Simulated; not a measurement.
# NiF3, PBE: a self-consistent calculation at fixed positions

Program: an electronic-structure code (development build), plane waves with its own PAW datasets. The cell is a crystal's, with a point defect. It was generated, and needn't be a real material.

## Input

Lengths are in Å, energies in eV and positions fractional. Keys for the starting density, mixing and convergence are left out.

```yaml
crystal:
  lattice:
    - [4.00379, -0.024761, -0.031686]
    - [-0.024761, 3.974468, 0.012279]
    - [-0.031686, 0.012279, 3.991222]
  atoms:
    - { symbol: Ni, position: [0.523152, 0.497739, 0.507665] }
    - { symbol: F, position: [0.48229, 0.50552, 0.998963] }
    - { symbol: F, position: [0.988707, 0.495555, 0.492578] }
    - { symbol: F, position: [0.492958, 0.998599, 0.485944] }
kpoints:
  mp_grid: { grid: [5, 5, 5], shift: [0.0, 0.5, 0.0] }
magnetization:
  spin_polarized: false
scf:
  occupations: { method: fermi_dirac }
  lower_state_search: "off"
hamiltonian:
  pseudopotentials: { kind: paw }
  xc: pbe
basis:
  ecutwfc: 420
```

## Result

- Free energy: -8261.9875 eV per cell, -2065.4969 eV per atom (its zero depends on the PAW datasets)
- Energy extrapolated to zero smearing: -8261.9161 eV per cell
- Valence electrons: 39
- k-points at the start of the run: 63
- Spin: not polarised

Electrons near each atom are the smooth valence density's integral over a sphere (radii in Å: Ni 1.38, F 0.96). The spheres may overlap, only waves up to 11 Å⁻¹ are summed, and the values aren't ionic charges.

| Atom | Electrons |
|---|---|
| Ni 1 | 17.51 |
| F 2 | 6.60 |
| F 3 | 6.62 |
| F 4 | 6.61 |

Long-wave Fourier components of the smooth valence density, as its integral over the cell times exp(-iG·r), in electrons:

| h k l | d, Å | Re | Im |
|---|---|---|---|
| 1 0 0 | 4.003 | -20.6 | 1.64 |
| 0 0 1 | 3.991 | -20.7 | -0.07 |
| 0 1 0 | 3.974 | -20.7 | -0.11 |
| 1 0 -1 | 2.849 | 7.63 | -2.20 |
| 1 -1 0 | 2.838 | 7.44 | -1.74 |
| 0 1 1 | 2.825 | 7.65 | -0.42 |
| 0 1 -1 | 2.808 | 7.62 | 1.35 |
| 1 0 1 | 2.804 | 7.41 | -3.06 |
| 1 1 0 | 2.803 | 7.52 | -2.11 |
| 1 -1 -1 | 2.330 | 2.07 | 1.69 |
| 1 1 -1 | 2.301 | 2.01 | 1.37 |
| 1 -1 1 | 2.296 | 2.13 | 4.05 |
| 1 1 1 | 2.287 | 2.04 | 3.74 |
| 2 0 0 | 2.002 | 21.7 | -1.22 |

This state isn't known to be the ground state.
